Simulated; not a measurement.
# Cl11CNa2Cs4, r2SCAN: a self-consistent calculation at fixed positions

Program: an electronic-structure code (development build), plane waves with its own PAW datasets. The cell is a crystal's, with a point defect. It was generated, and needn't be a real material.

## Input

Lengths are in Å, energies in eV and positions fractional. Keys for the starting density, mixing and convergence are left out.

```yaml
crystal:
  lattice:
    - [7.412913, -0.011642, -0.009248]
    - [-3.716539, 6.413783, 0.002118]
    - [-0.014996, -0.004692, 12.022164]
  atoms:
    - { symbol: Cl, position: [0.22244, 0.88847, 0.109719] }
    - { symbol: Cl, position: [0.18119, 0.805511, 0.633018] }
    - { symbol: Cl, position: [0.144756, 0.329841, 0.114845] }
    - { symbol: Cl, position: [0.157836, 0.345026, 0.673315] }
    - { symbol: Cl, position: [0.653499, 0.816688, 0.113401] }
    - { symbol: Cl, position: [0.655153, 0.811274, 0.608986] }
    - { symbol: Cl, position: [0.799602, 0.12834, 0.384811] }
    - { symbol: C, position: [0.832988, 0.156319, 0.874868] }
    - { symbol: Cl, position: [0.345833, 0.1686, 0.370812] }
    - { symbol: Cl, position: [0.324156, 0.152546, 0.873898] }
    - { symbol: Cl, position: [0.809666, 0.600144, 0.362276] }
    - { symbol: Cl, position: [0.829506, 0.675888, 0.869764] }
    - { symbol: Na, position: [0.962739, 0.955726, 0.013338] }
    - { symbol: Na, position: [0.972352, 0.014978, 0.485683] }
    - { symbol: Cs, position: [0.619365, 0.333889, 0.135793] }
    - { symbol: Cs, position: [0.645426, 0.306705, 0.6599] }
    - { symbol: Cs, position: [0.315901, 0.670405, 0.366753] }
    - { symbol: Cs, position: [0.367708, 0.701592, 0.851496] }
kpoints:
  mp_grid: { grid: [3, 3, 2], shift: [0.0, 0.0, 0.0] }
magnetization:
  spin_polarized: false
scf:
  occupations: { method: fermi_dirac }
  lower_state_search: "off"
hamiltonian:
  pseudopotentials: { kind: paw }
  xc: r2scan
total_charge: -2
basis:
  ecutwfc: 500
```

## Result

- Free energy: -37902.3387 eV per cell, -2105.6855 eV per atom (its zero depends on the PAW datasets)
- Energy extrapolated to zero smearing: -37901.9641 eV per cell
- Valence electrons: 137
- k-points at the start of the run: 10
- Spin: not polarised

Electrons near each atom are the smooth valence density's integral over a sphere (radii in Å: Cl 1.28, C 1.06, Na 1.40, Cs 1.40). The spheres may overlap, only waves up to 11 Å⁻¹ are summed, and the values aren't ionic charges.

| Atom | Electrons |
|---|---|
| Cl 1 | 6.18 |
| Cl 2 | 6.14 |
| Cl 3 | 6.13 |
| Cl 4 | 6.11 |
| Cl 5 | 6.20 |
| Cl 6 | 6.17 |
| Cl 7 | 6.21 |
| C 8 | 2.84 |
| Cl 9 | 6.14 |
| Cl 10 | 6.13 |
| Cl 11 | 6.13 |
| Cl 12 | 6.17 |
| Na 13 | 8.59 |
| Na 14 | 8.52 |
| Cs 15 | 6.72 |
| Cs 16 | 6.70 |
| Cs 17 | 6.69 |
| Cs 18 | 6.72 |

Long-wave Fourier components of the smooth valence density, as its integral over the cell times exp(-iG·r), in electrons:

| h k l | d, Å | Re | Im |
|---|---|---|---|
| 0 0 1 | 12.022 | 0.85 | -0.32 |
| 1 -1 0 | 6.426 | 13.6 | -0.85 |
| 1 0 0 | 6.408 | 5.94 | -0.03 |
| 0 1 0 | 6.408 | 15.1 | 3.88 |
| 0 0 2 | 6.011 | 8.55 | -1.00 |
| 1 -1 -1 | 5.671 | 6.86 | -3.56 |
| 1 -1 1 | 5.663 | 4.17 | -6.03 |
| 1 0 -1 | 5.661 | -3.57 | -3.12 |
| 0 1 -1 | 5.657 | 4.17 | 4.78 |
| 0 1 1 | 5.653 | -1.78 | 0.51 |
| 1 0 1 | 5.649 | 2.02 | -3.21 |
| 1 -1 -2 | 4.394 | 13.2 | 2.93 |
| 1 0 -2 | 4.390 | 16.3 | 4.51 |
| 1 -1 2 | 4.386 | 19.0 | 3.73 |

This state isn't known to be the ground state.
